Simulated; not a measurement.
# Ge2Ag4S8Ba2, r2SCAN: a self-consistent calculation at fixed positions

Program: an electronic-structure code (development build), plane waves with its own PAW datasets. The cell is a slab in vacuum. It was generated, and needn't be a real material.

## Input

Lengths are in Å, energies in eV and positions fractional. Keys for the starting density, mixing and convergence are left out.

```yaml
crystal:
  lattice:
    - [9.405967, 0.0, 0.0]
    - [-0.021936, 6.140333, 0.0]
    - [0.0, 0.0, 20.92795612]
  atoms:
    - { symbol: Ge, position: [0.654402, 0.871017, 0.40630044] }
    - { symbol: Ge, position: [0.159524, 0.44221, 0.55420061] }
    - { symbol: Ag, position: [0.897484, 0.372048, 0.40962639] }
    - { symbol: Ag, position: [0.41344, 0.954376, 0.54493001] }
    - { symbol: Ag, position: [0.40838, 0.355705, 0.40943088] }
    - { symbol: Ag, position: [0.926562, 0.932917, 0.54962752] }
    - { symbol: S, position: [0.849403, 0.741151, 0.4404946] }
    - { symbol: S, position: [0.367377, 0.293109, 0.59384471] }
    - { symbol: S, position: [0.655465, 0.222115, 0.40615529] }
    - { symbol: S, position: [0.173729, 0.793997, 0.56029931] }
    - { symbol: S, position: [0.506187, 0.738577, 0.44930901] }
    - { symbol: S, position: [0.975198, 0.346276, 0.59199252] }
    - { symbol: S, position: [0.169491, 0.34657, 0.44798188] }
    - { symbol: S, position: [0.650169, 0.951077, 0.5891235] }
    - { symbol: Ba, position: [0.179663, 0.846219, 0.41152229] }
    - { symbol: Ba, position: [0.651117, 0.451868, 0.54982525] }
kpoints:
  mp_grid: { grid: [2, 3, 1], shift: [0.5, 0.0, 0.0] }
magnetization:
  spin_polarized: false
scf:
  occupations: { method: fermi_dirac }
  lower_state_search: "off"
hamiltonian:
  pseudopotentials: { kind: paw }
  xc: r2scan
efield:
  axis: 3
  dipole_correction: true
basis:
  ecutwfc: 500
```

## Result

- Free energy: -58204.3593 eV per cell, -3637.7725 eV per atom (its zero depends on the PAW datasets)
- Energy extrapolated to zero smearing: -58204.3188 eV per cell
- Valence electrons: 172
- k-points at the start of the run: 3
- Spin: not polarised

Electrons near each atom are the smooth valence density's integral over a sphere (radii in Å: Ge 1.40, Ag 1.40, S 1.32, Ba 1.40). The spheres may overlap, only waves up to 11 Å⁻¹ are summed, and the values aren't ionic charges.

| Atom | Electrons |
|---|---|
| Ge 1 | 13.95 |
| Ge 2 | 13.59 |
| Ag 3 | 18.05 |
| Ag 4 | 18.21 |
| Ag 5 | 18.08 |
| Ag 6 | 17.96 |
| S 7 | 5.52 |
| S 8 | 5.36 |
| S 9 | 5.48 |
| S 10 | 5.46 |
| S 11 | 5.87 |
| S 12 | 5.53 |
| S 13 | 5.44 |
| S 14 | 5.27 |
| Ba 15 | 7.33 |
| Ba 16 | 7.36 |

Long-wave Fourier components of the smooth valence density, as its integral over the cell times exp(-iG·r), in electrons:

| h k l | d, Å | Re | Im |
|---|---|---|---|
| 0 0 1 | 20.928 | -152 | -11.6 |
| 0 0 2 | 10.464 | 98.7 | 15.8 |
| 1 0 0 | 9.406 | -3.49 | -0.24 |
| 1 0 1 | 8.579 | 10.8 | 7.24 |
| 1 0 -1 | 8.579 | -6.04 | -4.21 |
| 1 0 2 | 6.995 | -13.8 | -14.3 |
| 1 0 -2 | 6.995 | 14.5 | 5.04 |
| 0 0 3 | 6.976 | -32.2 | -8.84 |
| 0 1 0 | 6.140 | 3.12 | -7.18 |
| 0 1 1 | 5.892 | -9.43 | 14.2 |
| 0 1 -1 | 5.892 | 1.30 | -5.51 |
| 1 0 3 | 5.603 | 12.8 | 18.7 |
| 1 0 -3 | 5.603 | -19.1 | -2.92 |
| 0 1 2 | 5.296 | 15.9 | -14.7 |

This state isn't known to be the ground state.
